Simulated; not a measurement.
# ISr2N, r2SCAN: a self-consistent calculation at fixed positions

Program: an electronic-structure code (development build), plane waves with its own PAW datasets. The cell matches entry 2215222 of the Crystallography Open Database, at 1.026 times its volume per atom.

## Input

Lengths are in Å, energies in eV and positions fractional. Keys for the starting density, mixing and convergence are left out.

```yaml
crystal:
  lattice:
    - [4.039351, 0.0, 0.0]
    - [-2.019675, 3.498185, 0.0]
    - [0.0, -2.33212, 7.751107]
  atoms:
    - { symbol: I, position: [0.0, 0.0, 0.0] }
    - { symbol: Sr, position: [0.22397, 0.44794, 0.67191] }
    - { symbol: Sr, position: [0.77603, 0.55206, 0.32809] }
    - { symbol: "N", position: [0.5, 0.0, 0.5] }
kpoints:
  mp_grid: { grid: [5, 5, 3], shift: [0.0, 0.5, 0.5] }
magnetization:
  spin_polarized: false
scf:
  occupations: { method: fermi_dirac, width: 0.1327 }
  lower_state_search: "off"
hamiltonian:
  pseudopotentials: { kind: paw }
  xc: r2scan
basis:
  ecutwfc: 500
```

## Result

- Free energy: -15028.2800 eV per cell, -3757.0700 eV per atom (its zero depends on the PAW datasets)
- Energy extrapolated to zero smearing: -15028.2799 eV per cell
- Valence electrons: 42
- k-points at the start of the run: 24
- Spin: not polarised

Electrons near each atom are the smooth valence density's integral over a sphere (radii in Å: I 1.40, Sr 1.40, N 1.02). The spheres may overlap, only waves up to 11 Å⁻¹ are summed, and the values aren't ionic charges.

| Atom | Electrons |
|---|---|
| I 1 | 15.20 |
| Sr 2 | 8.08 |
| Sr 3 | 8.08 |
| N 4 | 4.66 |

Long-wave Fourier components of the smooth valence density, as its integral over the cell times exp(-iG·r), in electrons:

| h k l | d, Å | Re | Im |
|---|---|---|---|
| 0 0 1 | 7.751 | 2.48 | 0.00 |
| 0 0 2 | 3.876 | 9.99 | 0.00 |
| 1 0 0 | 3.459 | 9.04 | 0.00 |
| 1 -1 0 | 3.459 | 9.04 | 0.00 |
| 0 1 -1 | 3.459 | 9.04 | 0.00 |
| 1 0 -1 | 3.350 | 5.08 | 0.00 |
| 1 -1 1 | 3.350 | 5.08 | 0.00 |
| 0 1 0 | 3.350 | 5.08 | 0.00 |
| 0 1 -2 | 2.997 | 21.1 | 0.00 |
| 1 0 1 | 2.997 | 21.1 | 0.00 |
| 1 -1 -1 | 2.997 | 21.1 | 0.00 |
| 1 0 -2 | 2.796 | 12.4 | 0.00 |
| 1 -1 2 | 2.796 | 12.4 | 0.00 |
| 0 1 1 | 2.796 | 12.4 | 0.00 |

This state isn't known to be the ground state.
